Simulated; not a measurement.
# CdMgC2O6NdSi2Pt2, r2SCAN: a self-consistent calculation at fixed positions

Program: an electronic-structure code (development build), plane waves with its own PAW datasets. The cell is a stack of two films. It was generated, and needn't be a real material.

## Input

Lengths are in Å, energies in eV and positions fractional. Keys for the starting density, mixing and convergence are left out.

```yaml
crystal:
  lattice:
    - [5.129558, -0.078787, -0.002821]
    - [-0.92434, -4.26933, 0.054461]
    - [-0.005705, -0.128727, 10.31204]
  atoms:
    - { symbol: Cd, position: [0.904277, 0.804571, 0.419659] }
    - { symbol: Mg, position: [0.483336, 0.136828, 0.185974] }
    - { symbol: C, position: [0.755284, 0.772013, 0.073295] }
    - { symbol: C, position: [0.202533, 0.453768, 0.316298] }
    - { symbol: O, position: [0.751675, 0.486314, 0.312592] }
    - { symbol: O, position: [0.868477, 0.337428, 0.071688] }
    - { symbol: O, position: [0.798394, 0.034617, 0.305573] }
    - { symbol: O, position: [0.209439, 0.749979, 0.059475] }
    - { symbol: O, position: [0.141936, 0.949626, 0.272863] }
    - { symbol: O, position: [0.235985, 0.203416, 0.047776] }
    - { symbol: Nd, position: [0.253509, 0.253589, 0.784927] }
    - { symbol: Si, position: [0.756806, 0.741941, 0.907596] }
    - { symbol: Si, position: [0.738784, 0.745463, 0.689647] }
    - { symbol: Pt, position: [0.258255, 0.655961, 0.583343] }
    - { symbol: Pt, position: [0.761211, 0.273089, 0.595707] }
kpoints:
  mp_grid: { grid: [4, 4, 2], shift: [0.0, 0.0, 0.0] }
magnetization:
  spin_polarized: false
scf:
  occupations: { method: fermi_dirac }
  lower_state_search: standard
hamiltonian:
  pseudopotentials: { kind: paw }
  xc: r2scan
basis:
  ecutwfc: 500
```

## Result

- Free energy: -47773.2613 eV per cell, -3184.8841 eV per atom (its zero depends on the PAW datasets)
- Energy extrapolated to zero smearing: -47772.9596 eV per cell
- Valence electrons: 132
- k-points at the start of the run: 20
- Spin: not polarised

Electrons near each atom are the smooth valence density's integral over a sphere (radii in Å: Cd 1.40, Mg 1.40, C 1.06, O 0.95, Nd 1.40, Si 1.40, Pt 1.40). The spheres may overlap, only waves up to 11 Å⁻¹ are summed, and the values aren't ionic charges.

| Atom | Electrons |
|---|---|
| Cd 1 | 20.25 |
| Mg 2 | 9.40 |
| C 3 | 3.37 |
| C 4 | 2.87 |
| O 5 | 5.54 |
| O 6 | 5.30 |
| O 7 | 5.71 |
| O 8 | 5.25 |
| O 9 | 5.54 |
| O 10 | 5.39 |
| Nd 11 | 11.45 |
| Si 12 | 3.69 |
| Si 13 | 3.68 |
| Pt 14 | 16.94 |
| Pt 15 | 17.05 |

Long-wave Fourier components of the smooth valence density, as its integral over the cell times exp(-iG·r), in electrons:

| h k l | d, Å | Re | Im |
|---|---|---|---|
| 0 0 1 | 10.310 | -24.5 | -10.3 |
| 0 0 2 | 5.155 | 4.25 | -16.4 |
| 1 0 0 | 5.030 | 17.1 | 3.41 |
| 1 0 1 | 4.528 | -0.20 | -21.3 |
| 1 0 -1 | 4.513 | -22.9 | -7.48 |
| 0 1 0 | 4.282 | 1.78 | -0.26 |
| 0 1 1 | 3.990 | 13.8 | -29.9 |
| 0 1 -1 | 3.920 | -2.99 | -1.32 |
| 1 -1 0 | 3.632 | -4.04 | -11.5 |
| 1 0 2 | 3.607 | 2.40 | 18.7 |
| 1 0 -2 | 3.593 | 19.3 | -9.78 |
| 1 -1 -1 | 3.446 | 22.2 | 2.65 |
| 0 0 3 | 3.437 | 10.9 | 0.99 |
| 1 -1 1 | 3.406 | -8.45 | -6.00 |

This state isn't known to be the ground state.
